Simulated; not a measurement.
# Al2LiPd, PBE: a self-consistent calculation at fixed positions

Program: an electronic-structure code (development build), plane waves with its own PAW datasets. The cell is strained, with displaced atoms. It was generated, and needn't be a real material.

## Input

Lengths are in Å, energies in eV and positions fractional. Keys for the starting density, mixing and convergence are left out.

```yaml
crystal:
  lattice:
    - [-0.013498, 3.053312, 3.078942]
    - [3.059513, -0.013545, 3.07899]
    - [3.03545, 3.029297, 0.010517]
  atoms:
    - { symbol: Al, position: [0.249055, 0.263222, 0.214304] }
    - { symbol: Al, position: [0.751683, 0.748691, 0.738338] }
    - { symbol: Li, position: [0.021055, 0.966725, 0.01087] }
    - { symbol: Pd, position: [0.488182, 0.511288, 0.501117] }
kpoints:
  mp_grid: { grid: [5, 5, 5], shift: [0.0, 0.5, 0.5] }
magnetization:
  spin_polarized: false
scf:
  occupations: { method: gaussian, width: 0.0417 }
  lower_state_search: "off"
hamiltonian:
  pseudopotentials: { kind: paw }
  xc: pbe
basis:
  ecutwfc: 420
```

## Result

- Free energy: -8254.9197 eV per cell, -2063.7299 eV per atom (its zero depends on the PAW datasets)
- Energy extrapolated to zero smearing: -8254.9185 eV per cell
- Valence electrons: 27
- k-points at the start of the run: 63
- Spin: not polarised

Electrons near each atom are the smooth valence density's integral over a sphere (radii in Å: Al 1.40, Li 1.40, Pd 1.40). The spheres may overlap, only waves up to 11 Å⁻¹ are summed, and the values aren't ionic charges.

| Atom | Electrons |
|---|---|
| Al 1 | 2.18 |
| Al 2 | 2.16 |
| Li 3 | 3.12 |
| Pd 4 | 17.53 |

Long-wave Fourier components of the smooth valence density, as its integral over the cell times exp(-iG·r), in electrons:

| h k l | d, Å | Re | Im |
|---|---|---|---|
| 0 1 0 | 3.546 | -11.1 | 1.38 |
| 1 0 0 | 3.546 | -11.0 | -1.26 |
| 1 1 1 | 3.525 | -11.1 | 0.06 |
| 0 0 1 | 3.509 | -10.8 | -0.02 |
| 1 1 0 | 3.074 | 12.7 | 0.24 |
| 0 1 1 | 3.054 | 12.6 | -0.79 |
| 1 0 1 | 3.048 | 12.6 | 0.23 |
| 1 -1 0 | 2.171 | 9.42 | 0.66 |
| 1 2 1 | 2.170 | 9.53 | -0.29 |
| 2 1 1 | 2.168 | 9.56 | 0.38 |
| 1 0 -1 | 2.163 | 9.48 | 0.58 |
| 0 1 -1 | 2.160 | 9.46 | -0.07 |
| 1 1 2 | 2.144 | 9.41 | -0.22 |
| 1 2 0 | 1.853 | -5.08 | 0.82 |

This state isn't known to be the ground state.
